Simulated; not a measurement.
# Be2F6Co, r2SCAN: a self-consistent calculation at fixed positions

Program: an electronic-structure code (development build), plane waves with its own PAW datasets. The cell is a known structure type with other elements put in, at an estimated volume. It was generated, and needn't be a real material.

## Input

Lengths are in Å, energies in eV and positions fractional. Keys for the starting density, mixing and convergence are left out.

```yaml
crystal:
  lattice:
    - [0.0, 3.65786387, 3.65786387]
    - [3.65786387, 0.0, 3.65786387]
    - [3.65786387, 3.65786387, 0.0]
  atoms:
    - { symbol: Be, position: [0.25, 0.25, 0.25] }
    - { symbol: Be, position: [0.75, 0.75, 0.75] }
    - { symbol: F, position: [0.805, 0.195, 0.195] }
    - { symbol: F, position: [0.195, 0.805, 0.195] }
    - { symbol: F, position: [0.195, 0.805, 0.805] }
    - { symbol: F, position: [0.805, 0.195, 0.805] }
    - { symbol: F, position: [0.195, 0.195, 0.805] }
    - { symbol: F, position: [0.805, 0.805, 0.195] }
    - { symbol: Co, position: [0.0, 0.0, 0.0] }
kpoints:
  mp_grid: { grid: [4, 4, 4], shift: [0.0, 0.0, 0.0] }
magnetization:
  spin_polarized: false
scf:
  occupations: { method: fermi_dirac }
  lower_state_search: "off"
hamiltonian:
  pseudopotentials: { kind: paw }
  xc: r2scan
basis:
  ecutwfc: 500
```

## Result

- Free energy: -10150.9155 eV per cell, -1127.8795 eV per atom (its zero depends on the PAW datasets)
- Energy extrapolated to zero smearing: -10150.8783 eV per cell
- Valence electrons: 63
- k-points at the start of the run: 8
- Spin: not polarised

Electrons near each atom are the smooth valence density's integral over a sphere (radii in Å: Be 1.31, F 0.96, Co 1.39). The spheres may overlap, only waves up to 11 Å⁻¹ are summed, and the values aren't ionic charges.

| Atom | Electrons |
|---|---|
| Be 1 | 0.85 |
| Be 2 | 0.85 |
| F 3 | 7.26 |
| F 4 | 7.26 |
| F 5 | 7.26 |
| F 6 | 7.26 |
| F 7 | 7.26 |
| F 8 | 7.26 |
| Co 9 | 30.97 |

Long-wave Fourier components of the smooth valence density, as its integral over the cell times exp(-iG·r), in electrons:

| h k l | d, Å | Re | Im |
|---|---|---|---|
| 0 1 0 | 4.224 | 26.7 | 0.00 |
| 1 0 0 | 4.224 | 26.7 | 0.00 |
| 0 0 1 | 4.224 | 26.7 | 0.00 |
| 1 1 1 | 4.224 | 26.7 | 0.00 |
| 1 1 0 | 3.658 | 27.0 | 0.00 |
| 0 1 1 | 3.658 | 27.0 | 0.00 |
| 1 0 1 | 3.658 | 27.0 | 0.00 |
| 1 -1 0 | 2.587 | 6.23 | 0.00 |
| 0 1 -1 | 2.587 | 6.23 | 0.00 |
| 1 0 -1 | 2.587 | 6.23 | 0.00 |
| 1 2 1 | 2.587 | 6.23 | 0.00 |
| 2 1 1 | 2.587 | 6.23 | 0.00 |
| 1 1 2 | 2.587 | 6.23 | 0.00 |
| 0 2 1 | 2.206 | 8.74 | 0.00 |

This state isn't known to be the ground state.
